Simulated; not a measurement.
# AgCd2Au, a composed functional: a self-consistent calculation at fixed positions

Program: an electronic-structure code (development build), plane waves with its own PAW datasets. The cell is strained, with displaced atoms. It was generated, and needn't be a real material.

## Input

Lengths are in Å, energies in eV and positions fractional. Keys for the starting density, mixing and convergence are left out.

```yaml
crystal:
  lattice:
    - [0.038578, 3.306059, 3.271584]
    - [3.232447, 0.058181, 3.25198]
    - [3.357955, 3.411963, -0.067327]
  atoms:
    - { symbol: Ag, position: [0.994554, 0.965829, 0.052753] }
    - { symbol: Cd, position: [0.229472, 0.169979, 0.270844] }
    - { symbol: Cd, position: [0.730138, 0.734672, 0.789859] }
    - { symbol: Au, position: [0.54028, 0.528599, 0.508741] }
kpoints:
  mp_grid: { grid: [5, 5, 5], shift: [0.0, 0.0, 0.0] }
magnetization:
  spin_polarized: false
scf:
  occupations: { method: gaussian, width: 0.0564 }
  lower_state_search: "off"
hamiltonian:
  pseudopotentials: { kind: paw }
  xc: { exchange: b88, correlation: vwn5 }
basis:
  ecutwfc: 420
```

## Result

- Free energy: -37602.3394 eV per cell, -9400.5848 eV per atom (its zero depends on the PAW datasets)
- Energy extrapolated to zero smearing: -37602.3385 eV per cell
- Valence electrons: 78
- k-points at the start of the run: 63
- Spin: not polarised

Electrons near each atom are the smooth valence density's integral over a sphere (radii in Å: Ag 1.40, Cd 1.40, Au 1.40). The spheres may overlap, only waves up to 11 Å⁻¹ are summed, and the values aren't ionic charges.

| Atom | Electrons |
|---|---|
| Ag 1 | 18.22 |
| Cd 2 | 19.06 |
| Cd 3 | 18.92 |
| Au 4 | 18.07 |

Long-wave Fourier components of the smooth valence density, as its integral over the cell times exp(-iG·r), in electrons:

| h k l | d, Å | Re | Im |
|---|---|---|---|
| 0 0 1 | 3.925 | 1.65 | -4.39 |
| 1 1 1 | 3.820 | -5.66 | 3.45 |
| 1 0 0 | 3.762 | 1.13 | 3.98 |
| 0 1 0 | 3.731 | 6.43 | 7.38 |
| 1 0 1 | 3.327 | -3.47 | -6.04 |
| 1 1 0 | 3.294 | -0.88 | -13.6 |
| 0 1 1 | 3.272 | -1.71 | -7.51 |
| 1 1 2 | 2.393 | 38.6 | -7.97 |
| 0 1 -1 | 2.357 | 37.0 | 14.5 |
| 1 0 -1 | 2.352 | 39.3 | 8.76 |
| 2 1 1 | 2.325 | 36.3 | 1.00 |
| 1 2 1 | 2.292 | 33.1 | 5.71 |
| 1 -1 0 | 2.277 | 38.9 | -5.99 |
| 1 0 2 | 2.042 | -2.08 | -1.91 |

This state isn't known to be the ground state.
